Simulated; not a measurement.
# PtSe2, a composed functional: a self-consistent calculation at fixed positions

Program: an electronic-structure code (development build), plane waves with its own PAW datasets. The cell matches entry 1539198 of the Crystallography Open Database, at 1.040 times its volume per atom.

## Input

Lengths are in Å, energies in eV and positions fractional. Keys for the starting density, mixing and convergence are left out.

```yaml
crystal:
  lattice:
    - [1.890096, 3.273742, 0.0]
    - [-1.890096, 3.273742, 0.0]
    - [0.0, 0.0, 5.138873]
  atoms:
    - { symbol: Pt, position: [0.0, 0.0, 0.0] }
    - { symbol: Se, position: [0.3333, 0.3334, 0.25] }
    - { symbol: Se, position: [0.6667, 0.6666, 0.75] }
kpoints:
  mp_grid: { grid: [6, 6, 4], shift: [0.0, 0.0, 0.0] }
magnetization:
  spin_polarized: false
scf:
  occupations: { method: fermi_dirac }
  lower_state_search: "off"
hamiltonian:
  pseudopotentials: { kind: paw }
  xc: { exchange: r2scan, correlation: pbe }
basis:
  ecutwfc: 500
```

## Result

- Free energy: -23491.4752 eV per cell, -7830.4917 eV per atom (its zero depends on the PAW datasets)
- Energy extrapolated to zero smearing: -23491.4691 eV per cell
- Valence electrons: 50
- k-points at the start of the run: 47
- Spin: not polarised

Electrons near each atom are the smooth valence density's integral over a sphere (radii in Å: Pt 1.40, Se 1.40). The spheres may overlap, only waves up to 11 Å⁻¹ are summed, and the values aren't ionic charges.

| Atom | Electrons |
|---|---|
| Pt 1 | 17.10 |
| Se 2 | 15.05 |
| Se 3 | 15.05 |

Long-wave Fourier components of the smooth valence density, as its integral over the cell times exp(-iG·r), in electrons:

| h k l | d, Å | Re | Im |
|---|---|---|---|
| 0 0 1 | 5.139 | 14.9 | 0.00 |
| 0 1 0 | 3.274 | 0.22 | 0.00 |
| 1 0 0 | 3.274 | 0.24 | 0.00 |
| 1 1 0 | 3.274 | 0.24 | 0.00 |
| 0 1 1 | 2.761 | -7.80 | 0.00 |
| 0 1 -1 | 2.761 | 27.7 | 0.00 |
| 1 0 1 | 2.761 | -7.81 | 0.00 |
| 1 0 -1 | 2.761 | 27.7 | 0.00 |
| 1 1 1 | 2.761 | 27.7 | 0.00 |
| 1 1 -1 | 2.761 | -7.81 | 0.00 |
| 0 0 2 | 2.569 | -10.2 | 0.00 |
| 0 1 2 | 2.021 | 14.3 | 0.00 |
| 0 1 -2 | 2.021 | 14.3 | 0.00 |
| 1 0 2 | 2.021 | 14.3 | 0.00 |

This state isn't known to be the ground state.
